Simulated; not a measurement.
# Ge4Rh8, a composed functional: a self-consistent calculation at fixed positions

Program: an electronic-structure code (development build), plane waves with its own PAW datasets. The cell is a slab in vacuum. It was generated, and needn't be a real material.

## Input

Lengths are in Å, energies in eV and positions fractional. Keys for the starting density, mixing and convergence are left out.

```yaml
crystal:
  lattice:
    - [4.017625, 0.0, 0.0]
    - [-0.093635, -5.383126, 0.0]
    - [0.0, 0.0, 23.62679208]
  atoms:
    - { symbol: Ge, position: [0.333199, 0.70514, 0.64023893] }
    - { symbol: Ge, position: [0.783899, 0.289465, 0.57643237] }
    - { symbol: Ge, position: [0.82265, 0.805691, 0.48281643] }
    - { symbol: Ge, position: [0.30777, 0.18509, 0.42872773] }
    - { symbol: Rh, position: [0.304377, 0.044815, 0.51892641] }
    - { symbol: Rh, position: [0.754841, 0.008865, 0.38493285] }
    - { symbol: Rh, position: [0.766041, 0.51749, 0.35976107] }
    - { symbol: Rh, position: [0.264932, 0.545988, 0.54541904] }
    - { symbol: Rh, position: [0.292887, 0.151995, 0.63383069] }
    - { symbol: Rh, position: [0.764124, 0.878784, 0.58242718] }
    - { symbol: Rh, position: [0.767732, 0.333835, 0.48374452] }
    - { symbol: Rh, position: [0.255577, 0.669849, 0.42842621] }
kpoints:
  mp_grid: { grid: [5, 4, 1], shift: [0.5, 0.0, 0.0] }
magnetization:
  spin_polarized: false
scf:
  occupations: { method: fermi_dirac }
  lower_state_search: "off"
hamiltonian:
  pseudopotentials: { kind: paw }
  xc: { exchange: { rpbe: 0.34, rpw86: 0.66 }, correlation: pbesol }
efield:
  axis: 3
  dipole_correction: true
basis:
  ecutwfc: 420
```

## Result

- Free energy: -68833.8031 eV per cell, -5736.1503 eV per atom (its zero depends on the PAW datasets)
- Energy extrapolated to zero smearing: -68833.5839 eV per cell
- Valence electrons: 192
- k-points at the start of the run: 11
- Spin: not polarised

Electrons near each atom are the smooth valence density's integral over a sphere (radii in Å: Ge 1.40, Rh 1.40). The spheres may overlap, only waves up to 11 Å⁻¹ are summed, and the values aren't ionic charges.

| Atom | Electrons |
|---|---|
| Ge 1 | 13.06 |
| Ge 2 | 13.80 |
| Ge 3 | 13.58 |
| Ge 4 | 13.57 |
| Rh 5 | 16.74 |
| Rh 6 | 16.29 |
| Rh 7 | 15.95 |
| Rh 8 | 16.50 |
| Rh 9 | 16.26 |
| Rh 10 | 16.71 |
| Rh 11 | 16.73 |
| Rh 12 | 16.36 |

Long-wave Fourier components of the smooth valence density, as its integral over the cell times exp(-iG·r), in electrons:

| h k l | d, Å | Re | Im |
|---|---|---|---|
| 0 0 1 | 23.627 | -162 | 4.06 |
| 0 0 2 | 11.813 | 88.5 | -5.51 |
| 0 0 3 | 7.876 | -13.9 | 3.94 |
| 0 0 4 | 5.907 | -27.5 | -1.32 |
| 0 1 0 | 5.383 | 7.40 | -0.62 |
| 0 1 1 | 5.249 | -6.06 | 9.54 |
| 0 1 -1 | 5.249 | -7.98 | -6.35 |
| 0 1 2 | 4.899 | 3.27 | -12.8 |
| 0 1 -2 | 4.899 | 7.07 | 5.62 |
| 0 0 5 | 4.725 | 27.8 | 0.17 |
| 0 1 3 | 4.444 | 1.67 | 7.49 |
| 0 1 -3 | 4.444 | -3.45 | 1.77 |
| 1 0 0 | 4.017 | -7.43 | 1.90 |
| 0 1 4 | 3.979 | -7.31 | 1.95 |

This state isn't known to be the ground state.
